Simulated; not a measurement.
# Hg4Br4S4Cu4, BLYP: a self-consistent calculation at fixed positions

Program: an electronic-structure code (development build), plane waves with its own PAW datasets. The cell is a slab in vacuum. It was generated, and needn't be a real material.

## Input

Lengths are in Å, energies in eV and positions fractional. Keys for the starting density, mixing and convergence are left out.

```yaml
crystal:
  lattice:
    - [9.820719, 0.0, 0.0]
    - [-0.005868, -9.888959, 0.0]
    - [0.0, 0.0, 20.06183531]
  atoms:
    - { symbol: Hg, position: [0.250425, 0.879107, 0.51792206] }
    - { symbol: Hg, position: [0.747705, 0.251915, 0.43618367] }
    - { symbol: Br, position: [0.25088, 0.167319, 0.56314378] }
    - { symbol: Br, position: [0.746933, 0.128121, 0.57630995] }
    - { symbol: Hg, position: [0.498033, 0.651896, 0.56772371] }
    - { symbol: Hg, position: [0.999075, 0.647459, 0.56712905] }
    - { symbol: S, position: [0.483958, 0.859926, 0.5217561] }
    - { symbol: S, position: [0.508334, 0.270475, 0.43237521] }
    - { symbol: S, position: [0.981323, 0.263336, 0.4305247] }
    - { symbol: S, position: [0.008797, 0.863365, 0.5202234] }
    - { symbol: Br, position: [0.242712, 0.541453, 0.48351742] }
    - { symbol: Br, position: [0.753553, 0.591661, 0.47189191] }
    - { symbol: Cu, position: [0.574218, 0.808405, 0.42369005] }
    - { symbol: Cu, position: [0.427784, 0.322004, 0.53212406] }
    - { symbol: Cu, position: [0.070263, 0.317289, 0.53370452] }
    - { symbol: Cu, position: [0.927562, 0.811696, 0.42467926] }
kpoints:
  mp_grid: { grid: [2, 2, 1], shift: [0.0, 0.0, 0.0] }
magnetization:
  spin_polarized: false
scf:
  occupations: { method: fermi_dirac }
  lower_state_search: "off"
hamiltonian:
  pseudopotentials: { kind: paw }
  xc: blyp
efield:
  axis: 3
  dipole_correction: true
  amplitude: 0.285
basis:
  ecutwfc: 420
```

## Result

- Free energy: -96702.9233 eV per cell, -6043.9327 eV per atom (its zero depends on the PAW datasets)
- Energy extrapolated to zero smearing: -96702.6704 eV per cell
- Valence electrons: 208
- k-points at the start of the run: 4
- Spin: not polarised

Electrons near each atom are the smooth valence density's integral over a sphere (radii in Å: Hg 1.40, Br 1.40, S 1.32, Cu 1.40). The spheres may overlap, only waves up to 11 Å⁻¹ are summed, and the values aren't ionic charges.

| Atom | Electrons |
|---|---|
| Hg 1 | 18.67 |
| Hg 2 | 18.67 |
| Br 3 | 6.11 |
| Br 4 | 5.91 |
| Hg 5 | 18.56 |
| Hg 6 | 18.51 |
| S 7 | 5.50 |
| S 8 | 5.24 |
| S 9 | 5.24 |
| S 10 | 5.44 |
| Br 11 | 5.98 |
| Br 12 | 5.95 |
| Cu 13 | 18.14 |
| Cu 14 | 18.29 |
| Cu 15 | 18.21 |
| Cu 16 | 18.23 |

Long-wave Fourier components of the smooth valence density, as its integral over the cell times exp(-iG·r), in electrons:

| h k l | d, Å | Re | Im |
|---|---|---|---|
| 0 0 1 | 20.062 | -193 | 1.58 |
| 0 0 2 | 10.031 | 151 | -4.38 |
| 0 1 0 | 9.889 | -8.87 | 17.4 |
| 1 0 0 | 9.821 | 0.15 | 0.54 |
| 0 1 1 | 8.870 | 9.08 | -25.2 |
| 0 1 -1 | 8.870 | 8.24 | -4.55 |
| 1 0 1 | 8.821 | 20.2 | 2.70 |
| 1 0 -1 | 8.821 | -20.6 | 2.62 |
| 0 1 2 | 7.042 | -9.05 | 26.3 |
| 0 1 -2 | 7.042 | -6.84 | -10.5 |
| 1 0 2 | 7.017 | -36.8 | -11.3 |
| 1 0 -2 | 7.017 | 37.3 | -11.1 |
| 1 -1 0 | 6.970 | -0.67 | 0.86 |
| 1 1 0 | 6.966 | 0.98 | 0.49 |

This state isn't known to be the ground state.
